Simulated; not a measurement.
# O2VLi, a composed functional: a self-consistent calculation at fixed positions

Program: an electronic-structure code (development build), plane waves with its own PAW datasets. The cell is a known structure type with other elements put in, at an estimated volume. It was generated, and needn't be a real material.

## Input

Lengths are in Å, energies in eV and positions fractional. Keys for the starting density, mixing and convergence are left out.

```yaml
crystal:
  lattice:
    - [2.8036296, 0.0, 0.0]
    - [-1.4018148, 2.42801508, 0.0]
    - [-1.4018148, 0.80933803, 4.64366582]
  atoms:
    - { symbol: O, position: [0.2417, 0.7583, 0.7251] }
    - { symbol: O, position: [0.7583, 0.2417, 0.2749] }
    - { symbol: V, position: [0.5, 0.5, 0.5], spin: 2.0 }
    - { symbol: Li, position: [0.0, 0.0, 0.0] }
kpoints:
  mp_grid: { grid: [7, 7, 4], shift: [0, 0, 0] }
magnetization:
  spin_polarized: true
scf:
  occupations: { method: fermi_dirac, width: 0.0316 }
hamiltonian:
  pseudopotentials: { kind: paw }
  xc: { exchange: pbe, correlation: pbe, exx: { coeff: 0.274 } }
basis:
  ecutwfc: 420
```

## Result

- Free energy: -4255.3224 eV per cell, -1063.8306 eV per atom (its zero depends on the PAW datasets)
- Energy extrapolated to zero smearing: -4255.3224 eV per cell
- Valence electrons: 28
- k-points at the start of the run: 60
- Spin: collinear
- Total spin moment of the cell: about 2.0 μB

Electrons near each atom are the smooth valence density's integral over a sphere (radii in Å: O 0.95, V 1.40, Li 1.40). The spheres may overlap, only waves up to 11 Å⁻¹ are summed, and the values aren't ionic charges. The spin moments are the program's own, from other spheres that don't overlap.

| Atom | Electrons | Spin moment, μB |
|---|---|---|
| O 1 | 5.92 | 0.05 |
| O 2 | 5.92 | 0.05 |
| V 3 | 13.73 | 1.47 |
| Li 4 | 3.72 | 0.00 |

Long-wave Fourier components of the smooth valence density, as its integral over the cell times exp(-iG·r), in electrons:

| h k l | d, Å | Re | Im |
|---|---|---|---|
| 0 0 1 | 4.644 | -9.79 | 0.00 |
| 0 1 0 | 2.392 | -4.80 | 0.00 |
| 1 0 0 | 2.392 | -4.80 | 0.00 |
| 1 -1 -1 | 2.392 | -4.80 | 0.00 |
| 0 0 2 | 2.322 | 1.43 | 0.00 |
| 1 0 -1 | 2.293 | 1.00 | 0.00 |
| 0 1 1 | 2.293 | 1.00 | 0.00 |
| 1 -1 0 | 2.293 | 1.00 | 0.00 |
| 0 1 -1 | 1.992 | 13.2 | 0.00 |
| 1 0 1 | 1.992 | 13.2 | 0.00 |
| 1 -1 -2 | 1.992 | 13.2 | 0.00 |
| 1 -1 1 | 1.831 | -2.39 | 0.00 |
| 0 1 2 | 1.831 | -2.39 | 0.00 |
| 1 0 -2 | 1.831 | -2.39 | 0.00 |

This state isn't known to be the ground state.
